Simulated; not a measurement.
# Ru2NiSi2, PBE: a self-consistent calculation at fixed positions

Program: an electronic-structure code (development build), plane waves with its own PAW datasets. The cell is a known structure type with other elements put in, then strained and with its atoms displaced. It was generated, and needn't be a real material.

## Input

Lengths are in Å, energies in eV and positions fractional. Keys for the starting density, mixing and convergence are left out.

```yaml
crystal:
  lattice:
    - [-0.056048, 3.728375, -0.046241]
    - [3.725553, -0.056048, 0.02374]
    - [1.807378, 1.889485, -4.343838]
  atoms:
    - { symbol: Ru, position: [0.762154, 0.244981, 0.514151] }
    - { symbol: Ru, position: [0.287094, 0.776798, 0.495113] }
    - { symbol: Ni, position: [0.999042, 0.953553, 0.015173] }
    - { symbol: Si, position: [0.390025, 0.378814, 0.262107] }
    - { symbol: Si, position: [0.642293, 0.647479, 0.712111] }
kpoints:
  mp_grid: { grid: [5, 5, 4], shift: [0.0, 0.5, 0.0] }
magnetization:
  spin_polarized: false
scf:
  occupations: { method: fermi_dirac }
  lower_state_search: "off"
hamiltonian:
  pseudopotentials: { kind: paw }
  xc: pbe
basis:
  ecutwfc: 420
```

## Result

- Free energy: -18864.3128 eV per cell, -3772.8626 eV per atom (its zero depends on the PAW datasets)
- Energy extrapolated to zero smearing: -18864.2212 eV per cell
- Valence electrons: 58
- k-points at the start of the run: 51
- Spin: not polarised

Electrons near each atom are the smooth valence density's integral over a sphere (radii in Å: Ru 1.40, Ni 1.38, Si 1.40). The spheres may overlap, only waves up to 11 Å⁻¹ are summed, and the values aren't ionic charges.

| Atom | Electrons |
|---|---|
| Ru 1 | 16.48 |
| Ru 2 | 16.51 |
| Ni 3 | 17.45 |
| Si 4 | 5.24 |
| Si 5 | 5.96 |

Long-wave Fourier components of the smooth valence density, as its integral over the cell times exp(-iG·r), in electrons:

| h k l | d, Å | Re | Im |
|---|---|---|---|
| 0 0 1 | 4.331 | -10.2 | -0.81 |
| 1 0 1 | 3.454 | 13.0 | -1.33 |
| 0 1 0 | 3.437 | 13.9 | 4.20 |
| 0 1 1 | 3.406 | 11.3 | 2.89 |
| 1 0 0 | 3.393 | 10.6 | 0.58 |
| 1 -1 0 | 2.674 | -3.48 | -2.13 |
| 1 1 1 | 2.596 | -2.45 | 6.62 |
| 1 0 2 | 2.310 | 12.9 | -2.23 |
| 1 -1 1 | 2.303 | 24.8 | -6.01 |
| 0 1 -1 | 2.296 | 9.25 | 4.41 |
| 0 1 2 | 2.269 | 11.9 | 1.26 |
| 1 0 -1 | 2.256 | 14.1 | 0.85 |
| 1 -1 -1 | 2.249 | 25.0 | -2.98 |
| 1 1 2 | 2.235 | 24.3 | -2.59 |

This state isn't known to be the ground state.
